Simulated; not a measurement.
# Sc3Ag3Fe3, a composed functional +U: a self-consistent calculation at fixed positions

Program: an electronic-structure code (development build), plane waves with its own PAW datasets. The cell is a known structure type with other elements put in, at an estimated volume. It was generated, and needn't be a real material.

## Input

Lengths are in Å, energies in eV and positions fractional. Keys for the starting density, mixing and convergence are left out.

```yaml
crystal:
  lattice:
    - [3.31036428, 5.73371763, 0.0]
    - [-3.31036428, 5.73371763, 0.0]
    - [0.0, 0.0, 4.0563884]
  atoms:
    - { symbol: Sc, position: [0.5618, 0.4382, 0.5] }
    - { symbol: Sc, position: [0.4382, 0.0, 0.5] }
    - { symbol: Sc, position: [0.0, 0.5618, 0.5] }
    - { symbol: Ag, position: [0.2434, 0.7566, 0.0] }
    - { symbol: Ag, position: [0.7566, 0.0, 0.0] }
    - { symbol: Ag, position: [0.0, 0.2434, 0.0] }
    - { symbol: Fe, position: [0.6667, 0.6666, 0.0] }
    - { symbol: Fe, position: [0.3333, 0.3334, 0.0] }
    - { symbol: Fe, position: [0.0, 0.0, 0.5] }
kpoints:
  mp_grid: { grid: [3, 3, 5], shift: [0.0, 0.0, 0.5] }
magnetization:
  spin_polarized: false
scf:
  occupations: { method: fermi_dirac, width: 0.0488 }
  lower_state_search: "off"
hamiltonian:
  pseudopotentials: { kind: paw }
  xc: { exchange: { pbe: 0.84, rpbe: 0.16 }, correlation: pbe }
  hubbard:
    projectors: all-electron-ortho-atomic
    sites: [{ species: Fe, l: d, u: 3.9, j: 0.54 }]
basis:
  ecutwfc: 420
```

## Result

- Free energy: -42616.5014 eV per cell, -4735.1668 eV per atom (its zero depends on the PAW datasets)
- Energy extrapolated to zero smearing: -42616.4462 eV per cell
- Valence electrons: 138
- k-points at the start of the run: 12
- Spin: not polarised

Electrons near each atom are the smooth valence density's integral over a sphere (radii in Å: Sc 1.40, Ag 1.40, Fe 1.40). The spheres may overlap, only waves up to 11 Å⁻¹ are summed, and the values aren't ionic charges.

| Atom | Electrons |
|---|---|
| Sc 1 | 9.49 |
| Sc 2 | 9.49 |
| Sc 3 | 9.49 |
| Ag 4 | 18.31 |
| Ag 5 | 18.31 |
| Ag 6 | 18.31 |
| Fe 7 | 15.73 |
| Fe 8 | 15.73 |
| Fe 9 | 15.72 |

Eigenvalues of the Hubbard occupation matrices (for one spin):

- Fe 7 3d: 0.42 0.71 0.71 0.88 0.88
- Fe 8 3d: 0.42 0.71 0.71 0.88 0.88
- Fe 9 3d: 0.51 0.52 0.81 0.81 0.93

Long-wave Fourier components of the smooth valence density, as its integral over the cell times exp(-iG·r), in electrons:

| h k l | d, Å | Re | Im |
|---|---|---|---|
| 0 1 0 | 5.734 | 10.4 | 0.00 |
| 1 0 0 | 5.734 | 10.4 | 0.00 |
| 1 1 0 | 5.734 | 10.4 | 0.00 |
| 0 0 1 | 4.056 | 34.8 | 0.00 |
| 0 1 1 | 3.312 | -3.90 | 0.00 |
| 0 1 -1 | 3.312 | -3.90 | 0.00 |
| 1 0 1 | 3.312 | -3.89 | 0.00 |
| 1 0 -1 | 3.312 | -3.89 | 0.00 |
| 1 1 1 | 3.312 | -3.89 | 0.00 |
| 1 1 -1 | 3.312 | -3.89 | 0.00 |
| 1 -1 0 | 3.310 | 16.3 | 15.9 |
| 1 2 0 | 3.310 | 16.3 | 15.9 |
| 2 1 0 | 3.310 | 16.3 | -15.9 |
| 0 2 0 | 2.867 | 2.61 | 0.00 |

A later search on this cell and these settings reached a state 22 meV per atom lower, so the state above isn't the ground state.
